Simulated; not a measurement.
# Gd2Pd2As4, PBEsol +U: a self-consistent calculation at fixed positions

Program: an electronic-structure code (development build), plane waves with its own PAW datasets. The cell is a known structure type with other elements put in, at an estimated volume. It was generated, and needn't be a real material.

## Input

Lengths are in Å, energies in eV and positions fractional. Keys for the starting density, mixing and convergence are left out.

```yaml
crystal:
  lattice:
    - [3.975319, 0.0, 0.0]
    - [0.0, 3.975319, 0.0]
    - [0.0, 0.0, 10.076015]
  atoms:
    - { symbol: Gd, position: [0.25, 0.25, 0.23713], spin: 7.0 }
    - { symbol: Gd, position: [0.75, 0.75, 0.76287], spin: 7.0 }
    - { symbol: Pd, position: [0.75, 0.25, 0.5], spin: 1.0 }
    - { symbol: Pd, position: [0.25, 0.75, 0.5], spin: 1.0 }
    - { symbol: As, position: [0.75, 0.25, 0.0] }
    - { symbol: As, position: [0.25, 0.75, 0.0] }
    - { symbol: As, position: [0.75, 0.75, 0.33768] }
    - { symbol: As, position: [0.25, 0.25, 0.66232] }
kpoints:
  mp_grid: { grid: [5, 5, 2], shift: [0.0, 0.0, 0.5] }
magnetization:
  spin_polarized: true
  magnetic_field: 18.27
scf:
  occupations: { method: cold, width: 0.1818 }
hamiltonian:
  pseudopotentials: { kind: paw }
  xc: pbesol
  hubbard:
    projectors: all-electron-ortho-atomic
    sites:
      - { species: Gd, l: f, u_eff: 3.17 }
      - { species: Pd, l: d, u_eff: 2.42 }
basis:
  ecutwfc: 420
```

## Result

- Free energy: -51526.8174 eV per cell, -6440.8522 eV per atom (its zero depends on the PAW datasets)
- Energy extrapolated to zero smearing: -51526.8107 eV per cell
- Valence electrons: 132
- k-points at the start of the run: 6
- Spin: collinear
- Total spin moment of the cell: about 14.4 μB

Electrons near each atom are the smooth valence density's integral over a sphere (radii in Å: Gd 1.40, Pd 1.40, As 1.40). The spheres may overlap, only waves up to 11 Å⁻¹ are summed, and the values aren't ionic charges. The spin moments are the program's own, from other spheres that don't overlap.

| Atom | Electrons | Spin moment, μB |
|---|---|---|
| Gd 1 | 15.71 | 7.04 |
| Gd 2 | 15.71 | 7.04 |
| Pd 3 | 17.52 | 0.06 |
| Pd 4 | 17.52 | 0.06 |
| As 5 | 13.95 | -0.04 |
| As 6 | 13.95 | -0.04 |
| As 7 | 14.23 | 0.01 |
| As 8 | 14.23 | 0.01 |

Long-wave Fourier components of the smooth valence density, as its integral over the cell times exp(-iG·r), in electrons:

| h k l | d, Å | Re | Im |
|---|---|---|---|
| 0 0 1 | 10.076 | -18.1 | 0.00 |
| 0 0 2 | 5.038 | 16.3 | 0.00 |
| 0 1 1 | 3.698 | -4.86 | 0.00 |
| 0 1 -1 | 3.698 | 4.86 | 0.00 |
| 1 0 1 | 3.698 | -4.86 | 0.00 |
| 1 0 -1 | 3.698 | 4.86 | 0.00 |
| 0 0 3 | 3.359 | 12.1 | 0.00 |
| 0 1 2 | 3.121 | -21.8 | 0.00 |
| 0 1 -2 | 3.121 | 21.8 | 0.00 |
| 1 0 2 | 3.121 | -21.8 | 0.00 |
| 1 0 -2 | 3.121 | 21.8 | 0.00 |
| 1 1 0 | 2.811 | 2.66 | 0.00 |
| 1 -1 0 | 2.811 | -2.66 | 0.00 |
| 1 1 1 | 2.708 | 5.56 | 0.00 |

This state isn't known to be the ground state.
